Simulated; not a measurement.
# P2Zn2K2, PBE: a self-consistent calculation at fixed positions

Program: an electronic-structure code (development build), plane waves with its own PAW datasets. The cell matches entry 7221374 of the Crystallography Open Database, at 1.040 times its volume per atom.

## Input

Lengths are in Å, energies in eV and positions fractional. Keys for the starting density, mixing and convergence are left out.

```yaml
crystal:
  lattice:
    - [2.071725, 3.588329, 0.0]
    - [-2.071725, 3.588329, 0.0]
    - [0.0, 0.0, 10.272514]
  atoms:
    - { symbol: P, position: [0.3333, 0.3334, 0.25] }
    - { symbol: P, position: [0.6666, 0.6667, 0.75] }
    - { symbol: Zn, position: [0.3333, 0.3334, 0.75] }
    - { symbol: Zn, position: [0.6666, 0.6667, 0.25] }
    - { symbol: K, position: [0.0, 0.0, 0.0] }
    - { symbol: K, position: [0.0, 0.0, 0.5] }
kpoints:
  mp_grid: { grid: [5, 5, 2], shift: [0.0, 0.0, 0.0] }
magnetization:
  spin_polarized: false
scf:
  occupations: { method: fermi_dirac }
  lower_state_search: "off"
hamiltonian:
  pseudopotentials: { kind: paw }
  xc: pbe
basis:
  ecutwfc: 420
```

## Result

- Free energy: -11227.7990 eV per cell, -1871.2998 eV per atom (its zero depends on the PAW datasets)
- Energy extrapolated to zero smearing: -11227.7981 eV per cell
- Valence electrons: 52
- k-points at the start of the run: 18
- Spin: not polarised

Electrons near each atom are the smooth valence density's integral over a sphere (radii in Å: P 1.39, Zn 1.40, K 1.40). The spheres may overlap, only waves up to 11 Å⁻¹ are summed, and the values aren't ionic charges.

| Atom | Electrons |
|---|---|
| P 1 | 4.51 |
| P 2 | 4.51 |
| Zn 3 | 11.33 |
| Zn 4 | 11.33 |
| K 5 | 7.83 |
| K 6 | 7.83 |

Long-wave Fourier components of the smooth valence density, as its integral over the cell times exp(-iG·r), in electrons:

| h k l | d, Å | Re | Im |
|---|---|---|---|
| 0 0 2 | 5.136 | -14.2 | 0.00 |
| 0 1 0 | 3.588 | -0.08 | 0.00 |
| 1 0 0 | 3.588 | -0.08 | 0.00 |
| 1 1 0 | 3.588 | -0.08 | 0.00 |
| 0 1 1 | 3.388 | 11.4 | 0.00 |
| 0 1 -1 | 3.388 | -11.4 | 0.00 |
| 1 0 1 | 3.388 | 11.4 | 0.00 |
| 1 0 -1 | 3.388 | -11.4 | 0.00 |
| 1 1 1 | 3.388 | -11.4 | 0.00 |
| 1 1 -1 | 3.388 | 11.4 | 0.00 |
| 0 1 2 | 2.942 | 20.0 | 0.00 |
| 0 1 -2 | 2.942 | 20.0 | 0.00 |
| 1 0 2 | 2.942 | 20.0 | 0.00 |
| 1 0 -2 | 2.942 | 20.0 | 0.00 |

This state isn't known to be the ground state.
